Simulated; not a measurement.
# I6Cs2Te, r2SCAN: a self-consistent calculation at fixed positions

Program: an electronic-structure code (development build), plane waves with its own PAW datasets. The cell is a slab in vacuum. It was generated, and needn't be a real material.

## Input

Lengths are in Å, energies in eV and positions fractional. Keys for the starting density, mixing and convergence are left out.

```yaml
crystal:
  lattice:
    - [8.407526, 0.0, 0.0]
    - [-0.018717, 11.828117, 0.0]
    - [0.0, 0.0, 16.168533]
  atoms:
    - { symbol: I, position: [0.141436, 0.623889, 0.188324] }
    - { symbol: I, position: [0.648148, 0.098738, 0.194405] }
    - { symbol: I, position: [0.109716, 0.110667, 0.185329] }
    - { symbol: I, position: [0.640049, 0.636682, 0.187338] }
    - { symbol: I, position: [0.849107, 0.36632, 0.061631] }
    - { symbol: I, position: [0.876582, 0.872576, 0.069298] }
    - { symbol: Cs, position: [0.383477, 0.371053, 0.098899] }
    - { symbol: Cs, position: [0.374369, 0.896513, 0.06939] }
    - { symbol: Te, position: [0.859789, 0.128798, 0.039905] }
kpoints:
  mp_grid: { grid: [2, 2, 1], shift: [0.5, 0.5, 0.0] }
magnetization:
  spin_polarized: false
scf:
  occupations: { method: fermi_dirac, width: 0.0758 }
  lower_state_search: "off"
hamiltonian:
  pseudopotentials: { kind: paw }
  xc: r2scan
basis:
  ecutwfc: 500
```

## Result

- Free energy: -63539.0188 eV per cell, -7059.8910 eV per atom (its zero depends on the PAW datasets)
- Energy extrapolated to zero smearing: -63538.9044 eV per cell
- Valence electrons: 136
- k-points at the start of the run: 2
- Spin: not polarised

Electrons near each atom are the smooth valence density's integral over a sphere (radii in Å: I 1.40, Cs 1.40, Te 1.40). The spheres may overlap, only waves up to 11 Å⁻¹ are summed, and the values aren't ionic charges.

| Atom | Electrons |
|---|---|
| I 1 | 14.99 |
| I 2 | 15.00 |
| I 3 | 15.02 |
| I 4 | 14.98 |
| I 5 | 15.05 |
| I 6 | 15.03 |
| Cs 7 | 6.67 |
| Cs 8 | 6.66 |
| Te 9 | 13.80 |

Long-wave Fourier components of the smooth valence density, as its integral over the cell times exp(-iG·r), in electrons:

| h k l | d, Å | Re | Im |
|---|---|---|---|
| 0 0 1 | 16.169 | 85.1 | -87.9 |
| 0 1 0 | 11.828 | 15.2 | -8.27 |
| 0 1 1 | 9.546 | 12.4 | -15.5 |
| 0 1 -1 | 9.546 | 12.4 | -3.65 |
| 1 0 0 | 8.408 | 21.8 | 27.5 |
| 0 0 2 | 8.084 | -4.06 | -86.4 |
| 1 0 1 | 7.459 | 29.4 | 16.8 |
| 1 0 -1 | 7.459 | 10.3 | 31.5 |
| 1 -1 0 | 6.858 | -0.64 | 16.5 |
| 1 1 0 | 6.848 | 17.9 | 1.88 |
| 0 1 2 | 6.674 | 4.27 | -18.3 |
| 0 1 -2 | 6.674 | 10.5 | -3.90 |
| 1 -1 1 | 6.313 | 6.41 | 10.4 |
| 1 -1 -1 | 6.313 | -8.72 | 14.0 |

This state isn't known to be the ground state.
